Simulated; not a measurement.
# Ge4Zr2, r2SCAN: a self-consistent calculation at fixed positions

Program: an electronic-structure code (development build), plane waves with its own PAW datasets. The cell is a known structure type with other elements put in, then strained and with its atoms displaced. It was generated, and needn't be a real material.

## Input

Lengths are in Å, energies in eV and positions fractional. Keys for the starting density, mixing and convergence are left out.

```yaml
crystal:
  lattice:
    - [3.714262, 0.014533, 0.004917]
    - [1.828298, -7.391639, -0.029576]
    - [-0.004875, -0.016011, -3.664028]
  atoms:
    - { symbol: Ge, position: [0.428426, 0.11915, 0.752275] }
    - { symbol: Ge, position: [0.558303, 0.88235, 0.248373] }
    - { symbol: Zr, position: [0.090075, 0.791295, 0.74151] }
    - { symbol: Zr, position: [0.89608, 0.211544, 0.247129] }
    - { symbol: Ge, position: [0.752457, 0.497211, 0.753895] }
    - { symbol: Ge, position: [0.247108, 0.503134, 0.258582] }
kpoints:
  mp_grid: { grid: [5, 3, 5], shift: [0.0, 0.5, 0.5] }
magnetization:
  spin_polarized: false
scf:
  occupations: { method: fermi_dirac }
  lower_state_search: "off"
hamiltonian:
  pseudopotentials: { kind: paw }
  xc: r2scan
basis:
  ecutwfc: 500
```

## Result

- Free energy: -25605.0531 eV per cell, -4267.5089 eV per atom (its zero depends on the PAW datasets)
- Energy extrapolated to zero smearing: -25605.0244 eV per cell
- Valence electrons: 80
- k-points at the start of the run: 38
- Spin: not polarised

Electrons near each atom are the smooth valence density's integral over a sphere (radii in Å: Ge 1.40, Zr 1.40). The spheres may overlap, only waves up to 11 Å⁻¹ are summed, and the values aren't ionic charges.

| Atom | Electrons |
|---|---|
| Ge 1 | 13.34 |
| Ge 2 | 13.33 |
| Zr 3 | 10.21 |
| Zr 4 | 10.22 |
| Ge 5 | 13.26 |
| Ge 6 | 13.26 |

Long-wave Fourier components of the smooth valence density, as the integral over the cell of the density times exp(-iG·r), in electrons:

| h k l | d, Å | Re | Im |
|---|---|---|---|
| 0 1 0 | 7.399 | -1.68 | -0.11 |
| 0 2 0 | 3.699 | 10.3 | 0.17 |
| 0 0 1 | 3.664 | -0.32 | 0.00 |
| 1 0 0 | 3.609 | -7.39 | -0.30 |
| 1 1 0 | 3.596 | -9.19 | -0.37 |
| 0 1 1 | 3.295 | 1.93 | -0.47 |
| 0 1 -1 | 3.272 | -1.13 | -0.54 |
| 1 -1 0 | 2.978 | -12.7 | -0.59 |
| 1 2 0 | 2.956 | -14.7 | -0.43 |
| 0 2 1 | 2.615 | 12.4 | -0.24 |
| 0 2 -1 | 2.592 | -12.5 | -0.11 |
| 1 0 -1 | 2.577 | 4.78 | 0.36 |
| 1 1 -1 | 2.567 | -5.87 | -0.48 |
| 1 1 1 | 2.566 | 5.22 | -1.35 |

This state isn't known to be the ground state.
